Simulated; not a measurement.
# Lu2Na2S4, a composed functional: a self-consistent calculation at fixed positions

Program: an electronic-structure code (development build), plane waves with its own PAW datasets. The cell is strained, with displaced atoms. It was generated, and needn't be a real material.

## Input

Lengths are in Å, energies in eV and positions fractional. Keys for the starting density, mixing and convergence are left out.

```yaml
crystal:
  lattice:
    - [5.963231, 3.33041, 0.022192]
    - [-1.967288, 3.29498, 0.017099]
    - [-0.005897, -2.166478, 6.734173]
  atoms:
    - { symbol: Lu, position: [0.248075, 0.75405, 0.497066] }
    - { symbol: Lu, position: [0.750625, 0.20291, 0.480849] }
    - { symbol: Na, position: [0.986973, 0.002606, 0.009724] }
    - { symbol: Na, position: [0.499617, 0.537308, 0.995058] }
    - { symbol: S, position: [0.142147, 0.393804, 0.737425] }
    - { symbol: S, position: [0.641159, 0.879964, 0.710544] }
    - { symbol: S, position: [0.389599, 0.150842, 0.285771] }
    - { symbol: S, position: [0.88371, 0.621972, 0.298974] }
kpoints:
  mp_grid: { grid: [3, 5, 3], shift: [0.5, 0.0, 0.0] }
magnetization:
  spin_polarized: false
scf:
  occupations: { method: fermi_dirac }
  lower_state_search: "off"
hamiltonian:
  pseudopotentials: { kind: paw }
  xc: { exchange: { rpbe: 0.35, slater: 0.65 }, correlation: lyp }
basis:
  ecutwfc: 420
```

## Result

- Free energy: -35471.4930 eV per cell, -4433.9366 eV per atom (its zero depends on the PAW datasets)
- Energy extrapolated to zero smearing: -35471.4930 eV per cell
- Valence electrons: 92
- k-points at the start of the run: 23
- Spin: not polarised

Electrons near each atom are the smooth valence density's integral over a sphere (radii in Å: Lu 1.40, Na 1.40, S 1.32). The spheres may overlap, only waves up to 11 Å⁻¹ are summed, and the values aren't ionic charges.

| Atom | Electrons |
|---|---|
| Lu 1 | 22.90 |
| Lu 2 | 23.04 |
| Na 3 | 8.25 |
| Na 4 | 8.26 |
| S 5 | 5.35 |
| S 6 | 5.40 |
| S 7 | 5.42 |
| S 8 | 5.50 |

Long-wave Fourier components of the smooth valence density, as its integral over the cell times exp(-iG·r), in electrons:

| h k l | d, Å | Re | Im |
|---|---|---|---|
| 0 0 1 | 6.746 | -33.2 | -3.09 |
| 1 0 0 | 6.739 | 0.17 | 0.77 |
| 1 0 -1 | 5.202 | -2.51 | 0.33 |
| 1 0 1 | 4.427 | 2.13 | -0.58 |
| 0 1 0 | 3.698 | 5.56 | 2.17 |
| 0 1 -1 | 3.681 | -3.40 | 1.25 |
| 0 0 2 | 3.373 | 38.3 | 5.87 |
| 2 0 0 | 3.370 | -23.1 | 0.96 |
| 1 -1 0 | 3.342 | -21.7 | 7.00 |
| 1 1 -1 | 3.255 | -19.3 | -3.71 |
| 1 0 -2 | 3.230 | 3.42 | 0.75 |
| 2 0 -1 | 3.228 | 37.5 | 0.68 |
| 1 -1 1 | 3.207 | 37.0 | 0.66 |
| 1 1 0 | 3.151 | 36.5 | 5.65 |

This state isn't known to be the ground state.
